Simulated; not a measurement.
# H4K2N2Zr2Pt6, a composed functional: a self-consistent calculation at fixed positions

Program: an electronic-structure code (development build), plane waves with its own PAW datasets. The cell is a stack of two films. It was generated, and needn't be a real material.

## Input

Lengths are in Å, energies in eV and positions fractional. Keys for the starting density, mixing and convergence are left out.

```yaml
crystal:
  lattice:
    - [3.896091, -0.065993, 0.069143]
    - [0.071695, -4.167735, -0.049102]
    - [0.260053, 0.169992, 15.100642]
  atoms:
    - { symbol: H, position: [0.907606, 0.990031, 0.388564] }
    - { symbol: H, position: [0.413952, 0.521145, 0.053137] }
    - { symbol: H, position: [0.823808, 0.513425, 0.052482] }
    - { symbol: H, position: [0.327668, 0.995389, 0.388941] }
    - { symbol: K, position: [0.113111, 0.009626, 0.131288] }
    - { symbol: K, position: [0.618702, 0.497525, 0.310934] }
    - { symbol: "N", position: [0.116998, 0.010854, 0.343764] }
    - { symbol: "N", position: [0.619255, 0.501776, 0.096578] }
    - { symbol: Zr, position: [0.400458, 0.992106, 0.524281] }
    - { symbol: Zr, position: [0.395828, 0.996057, 0.778022] }
    - { symbol: Pt, position: [0.892151, 0.497579, 0.523863] }
    - { symbol: Pt, position: [0.896006, 0.492803, 0.777014] }
    - { symbol: Pt, position: [0.891481, 0.995325, 0.651369] }
    - { symbol: Pt, position: [0.89228, 0.993445, 0.903518] }
    - { symbol: Pt, position: [0.397236, 0.499835, 0.648683] }
    - { symbol: Pt, position: [0.398025, 0.495698, 0.901604] }
kpoints:
  mp_grid: { grid: [5, 4, 2], shift: [0.5, 0.0, 0.0] }
magnetization:
  spin_polarized: false
scf:
  occupations: { method: fermi_dirac, width: 0.0415 }
  lower_state_search: "off"
hamiltonian:
  pseudopotentials: { kind: paw }
  xc: { exchange: r2scan, correlation: pbesol }
basis:
  ecutwfc: 500
```

## Result

- Free energy: -87640.9664 eV per cell, -5477.5604 eV per atom (its zero depends on the PAW datasets)
- Energy extrapolated to zero smearing: -87640.9559 eV per cell
- Valence electrons: 164
- k-points at the start of the run: 22
- Spin: not polarised

Electrons near each atom are the smooth valence density's integral over a sphere (radii in Å: H 0.66, K 1.40, N 1.02, Zr 1.40, Pt 1.40). The spheres may overlap, only waves up to 11 Å⁻¹ are summed, and the values aren't ionic charges.

| Atom | Electrons |
|---|---|
| H 1 | 0.93 |
| H 2 | 0.93 |
| H 3 | 0.97 |
| H 4 | 0.91 |
| K 5 | 7.85 |
| K 6 | 7.87 |
| N 7 | 5.10 |
| N 8 | 5.17 |
| Zr 9 | 10.04 |
| Zr 10 | 10.21 |
| Pt 11 | 17.14 |
| Pt 12 | 17.26 |
| Pt 13 | 17.29 |
| Pt 14 | 17.01 |
| Pt 15 | 17.27 |
| Pt 16 | 17.03 |

Long-wave Fourier components of the smooth valence density, as its integral over the cell times exp(-iG·r), in electrons:

| h k l | d, Å | Re | Im |
|---|---|---|---|
| 0 0 1 | 15.090 | -11.4 | 58.6 |
| 0 0 2 | 7.545 | -3.36 | -1.08 |
| 0 0 3 | 5.030 | -6.99 | 18.1 |
| 0 1 0 | 4.165 | -11.8 | -0.16 |
| 0 1 -1 | 4.040 | 4.14 | 6.44 |
| 0 1 1 | 3.990 | 3.10 | -6.91 |
| 1 0 0 | 3.893 | 8.26 | 8.38 |
| 1 0 1 | 3.802 | -7.59 | 1.58 |
| 0 0 4 | 3.773 | -21.3 | -4.35 |
| 1 0 -1 | 3.737 | 0.95 | -7.33 |
| 0 1 -2 | 3.684 | -0.65 | 1.47 |
| 0 1 2 | 3.610 | 0.14 | 0.16 |
| 1 0 2 | 3.511 | -0.86 | -0.79 |
| 1 0 -2 | 3.410 | 0.95 | 1.02 |

This state isn't known to be the ground state.
